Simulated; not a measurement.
# Pd3H9Eu3La2Bi4O8I2, a composed functional: a self-consistent calculation at fixed positions

Program: an electronic-structure code (development build), plane waves with its own PAW datasets. The cell is a stack of two films. It was generated, and needn't be a real material.

## Input

Lengths are in Å, energies in eV and positions fractional. Keys for the starting density, mixing and convergence are left out.

```yaml
crystal:
  lattice:
    - [4.027253, -0.032876, 0.003711]
    - [0.032876, -3.769555, 0.098291]
    - [0.030175, -0.799201, 32.418661]
  atoms:
    - { symbol: Pd, position: [0.539491, 0.109328, 0.029933] }
    - { symbol: Pd, position: [0.526278, 0.137749, 0.140897] }
    - { symbol: Pd, position: [0.504611, 0.146271, 0.257201] }
    - { symbol: H, position: [0.533609, 0.666752, 0.030407] }
    - { symbol: H, position: [0.545215, 0.647479, 0.143644] }
    - { symbol: H, position: [0.561196, 0.631321, 0.256555] }
    - { symbol: H, position: [0.04765, 0.132799, 0.023665] }
    - { symbol: H, position: [0.015689, 0.124566, 0.14669] }
    - { symbol: H, position: [0.03833, 0.111765, 0.258451] }
    - { symbol: H, position: [0.527824, 0.126384, 0.087478] }
    - { symbol: H, position: [0.532242, 0.156111, 0.199095] }
    - { symbol: H, position: [0.529943, 0.143163, 0.314012] }
    - { symbol: Eu, position: [0.062138, 0.658177, 0.084665] }
    - { symbol: Eu, position: [0.035901, 0.63585, 0.199438] }
    - { symbol: Eu, position: [0.045033, 0.662034, 0.317541] }
    - { symbol: La, position: [0.685025, 0.731341, 0.551373] }
    - { symbol: La, position: [0.662718, 0.717869, 0.868776] }
    - { symbol: Bi, position: [0.187615, 0.207179, 0.471544] }
    - { symbol: Bi, position: [0.195701, 0.21199, 0.79097] }
    - { symbol: Bi, position: [0.168924, 0.239192, 0.632191] }
    - { symbol: Bi, position: [0.166756, 0.198676, 0.949587] }
    - { symbol: O, position: [0.675085, 0.206165, 0.505488] }
    - { symbol: O, position: [0.697125, 0.213042, 0.821746] }
    - { symbol: O, position: [0.189987, 0.723956, 0.502546] }
    - { symbol: O, position: [0.171217, 0.713762, 0.826063] }
    - { symbol: O, position: [0.630797, 0.230172, 0.601192] }
    - { symbol: O, position: [0.651284, 0.188159, 0.918521] }
    - { symbol: O, position: [0.166267, 0.699739, 0.603164] }
    - { symbol: O, position: [0.145064, 0.716716, 0.920977] }
    - { symbol: I, position: [0.673257, 0.694372, 0.388899] }
    - { symbol: I, position: [0.649082, 0.755244, 0.710735] }
kpoints:
  mp_grid: { grid: [5, 5, 1], shift: [0.5, 0.0, 0.0] }
magnetization:
  spin_polarized: false
scf:
  occupations: { method: fermi_dirac }
  lower_state_search: "off"
hamiltonian:
  pseudopotentials: { kind: paw }
  xc: { exchange: slater, correlation: lda }
basis:
  ecutwfc: 420
```

## Result

- Free energy: -126017.6061 eV per cell, -4065.0841 eV per atom (its zero depends on the PAW datasets)
- Energy extrapolated to zero smearing: -126016.2294 eV per cell
- Valence electrons: 278
- k-points at the start of the run: 13
- Spin: not polarised

Electrons near each atom are the smooth valence density's integral over a sphere (radii in Å: Pd 1.40, H 0.66, Eu 1.40, La 1.40, Bi 1.40, O 0.95, I 1.40). The spheres may overlap, only waves up to 11 Å⁻¹ are summed, and the values aren't ionic charges.

| Atom | Electrons |
|---|---|
| Pd 1 | 17.40 |
| Pd 2 | 17.51 |
| Pd 3 | 17.47 |
| H 4 | 0.64 |
| H 5 | 0.62 |
| H 6 | 0.61 |
| H 7 | 0.58 |
| H 8 | 0.60 |
| H 9 | 0.60 |
| H 10 | 0.65 |
| H 11 | 0.61 |
| H 12 | 0.59 |
| Eu 13 | 14.70 |
| Eu 14 | 14.73 |
| Eu 15 | 14.80 |
| La 16 | 8.29 |
| La 17 | 8.30 |
| Bi 18 | 12.87 |
| Bi 19 | 12.77 |
| Bi 20 | 13.02 |
| Bi 21 | 12.94 |
| O 22 | 5.67 |
| O 23 | 5.68 |
| O 24 | 5.71 |
| O 25 | 5.69 |
| O 26 | 5.67 |
| O 27 | 5.66 |
| O 28 | 5.75 |
| O 29 | 5.71 |
| I 30 | 15.19 |
| I 31 | 15.09 |

Long-wave Fourier components of the smooth valence density, as its integral over the cell times exp(-iG·r), in electrons:

| h k l | d, Å | Re | Im |
|---|---|---|---|
| 0 0 1 | 32.387 | 12.4 | -13.1 |
| 0 0 2 | 16.193 | -0.87 | -10.6 |
| 0 0 3 | 10.796 | -11.7 | 10.6 |
| 0 0 4 | 8.097 | -2.13 | -10.5 |
| 0 0 5 | 6.477 | -4.33 | -6.88 |
| 0 0 6 | 5.398 | 0.29 | 12.8 |
| 0 0 7 | 4.627 | -20.0 | -2.24 |
| 0 0 8 | 4.048 | 0.35 | -0.43 |
| 1 0 0 | 4.027 | -11.7 | -8.34 |
| 1 0 1 | 3.997 | -3.16 | -2.74 |
| 1 0 -1 | 3.995 | -10.7 | -9.19 |
| 1 0 2 | 3.909 | -3.45 | 2.66 |
| 1 0 -2 | 3.907 | 4.13 | -14.9 |
| 1 0 3 | 3.774 | 7.69 | 13.9 |

This state isn't known to be the ground state.
